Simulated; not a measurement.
# TlGd, PBEsol: a self-consistent calculation at fixed positions

Program: an electronic-structure code (development build), plane waves with its own PAW datasets. The system is an isolated atom, molecule or cluster in a periodic box.

## Input

Lengths are in Å, energies in eV and positions fractional. Keys for the starting density, mixing and convergence are left out.

```yaml
crystal:
  lattice:
    - [13.860503, 0.0, 0.0]
    - [0.0, 14.395805, 0.0]
    - [0.0, 0.0, 9.963984]
  atoms:
    - { symbol: Tl, position: [0.746905, 0.799156, 0.386849] }
    - { symbol: Gd, position: [0.931876, 0.625713, 0.283706] }
kpoints:
  mp_grid: { grid: [1, 1, 1], shift: [0.0, 0.0, 0.0] }
magnetization:
  spin_polarized: false
scf:
  occupations: { method: fermi_dirac }
  lower_state_search: "off"
hamiltonian:
  pseudopotentials: { kind: paw }
  xc: pbesol
basis:
  ecutwfc: 420
```

## Result

- Free energy: -20512.3367 eV per cell, -10256.1684 eV per atom (its zero depends on the PAW datasets)
- Energy extrapolated to zero smearing: -20511.7488 eV per cell
- Valence electrons: 31
- k-points at the start of the run: 1
- Spin: not polarised

Electrons near each atom are the smooth valence density's integral over a sphere (radii in Å: Tl 1.40, Gd 1.40). The spheres may overlap, only waves up to 11 Å⁻¹ are summed, and the values aren't ionic charges.

| Atom | Electrons |
|---|---|
| Tl 1 | 11.16 |
| Gd 2 | 15.78 |

Long-wave Fourier components of the smooth valence density, as its integral over the cell times exp(-iG·r), in electrons:

| h k l | d, Å | Re | Im |
|---|---|---|---|
| 0 1 0 | 14.396 | -8.37 | 24.4 |
| 1 0 0 | 13.861 | 15.5 | 19.8 |
| 1 1 0 | 9.985 | -27.3 | 9.41 |
| 1 -1 0 | 9.985 | 5.81 | -11.9 |
| 0 0 1 | 9.964 | -12.8 | -24.3 |
| 0 1 1 | 8.193 | 18.4 | -2.10 |
| 0 1 -1 | 8.193 | -18.9 | -19.8 |
| 1 0 1 | 8.090 | 11.3 | -24.6 |
| 1 0 -1 | 8.090 | -17.2 | 3.96 |
| 0 2 0 | 7.198 | -9.52 | -9.27 |
| 1 1 1 | 7.053 | 19.0 | 17.9 |
| 1 1 -1 | 7.053 | 3.79 | -25.2 |
| 1 -1 1 | 7.053 | -19.1 | -1.38 |
| 1 -1 -1 | 7.053 | 5.10 | 2.17 |

This state isn't known to be the ground state.
